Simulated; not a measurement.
# Cl2O8Pd4As2, r2SCAN: a self-consistent calculation at fixed positions

Program: an electronic-structure code (development build), plane waves with its own PAW datasets. The cell is a known structure type with other elements put in, then strained and with its atoms displaced. It was generated, and needn't be a real material.

## Input

Lengths are in Å, energies in eV and positions fractional. Keys for the starting density, mixing and convergence are left out.

```yaml
crystal:
  lattice:
    - [6.919963, -0.019626, -0.015887]
    - [-0.018804, 6.585915, -0.038293]
    - [-0.108326, -0.028365, 4.946935]
  atoms:
    - { symbol: Cl, position: [0.228417, 0.244613, 0.805565] }
    - { symbol: Cl, position: [0.745704, 0.734943, 0.153412] }
    - { symbol: O, position: [0.203118, 0.547724, 0.29616] }
    - { symbol: O, position: [0.80629, 0.03024, 0.67842] }
    - { symbol: O, position: [0.815484, 0.435111, 0.680555] }
    - { symbol: O, position: [0.184074, 0.93342, 0.322997] }
    - { symbol: Pd, position: [0.016269, 0.995241, 0.995819] }
    - { symbol: Pd, position: [0.98782, 0.511115, 0.998302] }
    - { symbol: O, position: [0.448799, 0.740976, 0.687285] }
    - { symbol: O, position: [0.538415, 0.246113, 0.343045] }
    - { symbol: O, position: [0.059023, 0.735379, 0.742832] }
    - { symbol: O, position: [0.929733, 0.235674, 0.248026] }
    - { symbol: Pd, position: [0.259636, 0.247559, 0.369905] }
    - { symbol: Pd, position: [0.725512, 0.74775, 0.661011] }
    - { symbol: As, position: [0.248225, 0.726189, 0.507796] }
    - { symbol: As, position: [0.767732, 0.235338, 0.468979] }
kpoints:
  mp_grid: { grid: [3, 3, 4], shift: [0.5, 0.5, 0.5] }
magnetization:
  spin_polarized: false
scf:
  occupations: { method: gaussian, width: 0.0303 }
  lower_state_search: "off"
hamiltonian:
  pseudopotentials: { kind: paw }
  xc: r2scan
basis:
  ecutwfc: 500
```

## Result

- Free energy: -44374.8138 eV per cell, -2773.4259 eV per atom (its zero depends on the PAW datasets)
- Energy extrapolated to zero smearing: -44374.8120 eV per cell
- Valence electrons: 164
- k-points at the start of the run: 18
- Spin: not polarised

Electrons near each atom are the smooth valence density's integral over a sphere (radii in Å: Cl 1.28, O 0.95, Pd 1.40, As 1.40). The spheres may overlap, only waves up to 11 Å⁻¹ are summed, and the values aren't ionic charges.

| Atom | Electrons |
|---|---|
| Cl 1 | 6.44 |
| Cl 2 | 6.34 |
| O 3 | 5.95 |
| O 4 | 5.83 |
| O 5 | 5.84 |
| O 6 | 5.82 |
| Pd 7 | 17.42 |
| Pd 8 | 17.50 |
| O 9 | 5.87 |
| O 10 | 5.80 |
| O 11 | 5.78 |
| O 12 | 5.94 |
| Pd 13 | 17.58 |
| Pd 14 | 17.57 |
| As 15 | 17.10 |
| As 16 | 17.03 |

Long-wave Fourier components of the smooth valence density, as its integral over the cell times exp(-iG·r), in electrons:

| h k l | d, Å | Re | Im |
|---|---|---|---|
| 1 0 0 | 6.918 | 38.9 | -0.76 |
| 0 1 0 | 6.585 | -1.12 | 2.12 |
| 0 0 1 | 4.946 | -21.4 | 1.41 |
| 1 -1 0 | 4.784 | 2.92 | 2.00 |
| 1 1 0 | 4.756 | -1.58 | -1.02 |
| 1 0 -1 | 4.071 | 50.9 | 2.91 |
| 1 0 1 | 3.978 | 7.95 | 2.42 |
| 0 1 -1 | 3.977 | 28.8 | 5.35 |
| 0 1 1 | 3.933 | -29.4 | 4.50 |
| 1 1 -1 | 3.472 | -17.3 | 1.37 |
| 2 0 0 | 3.459 | -28.1 | -0.65 |
| 1 -1 -1 | 3.453 | 15.9 | -9.09 |
| 1 -1 1 | 3.425 | 8.49 | -2.90 |
| 1 1 1 | 3.386 | -8.90 | -7.49 |

This state isn't known to be the ground state.
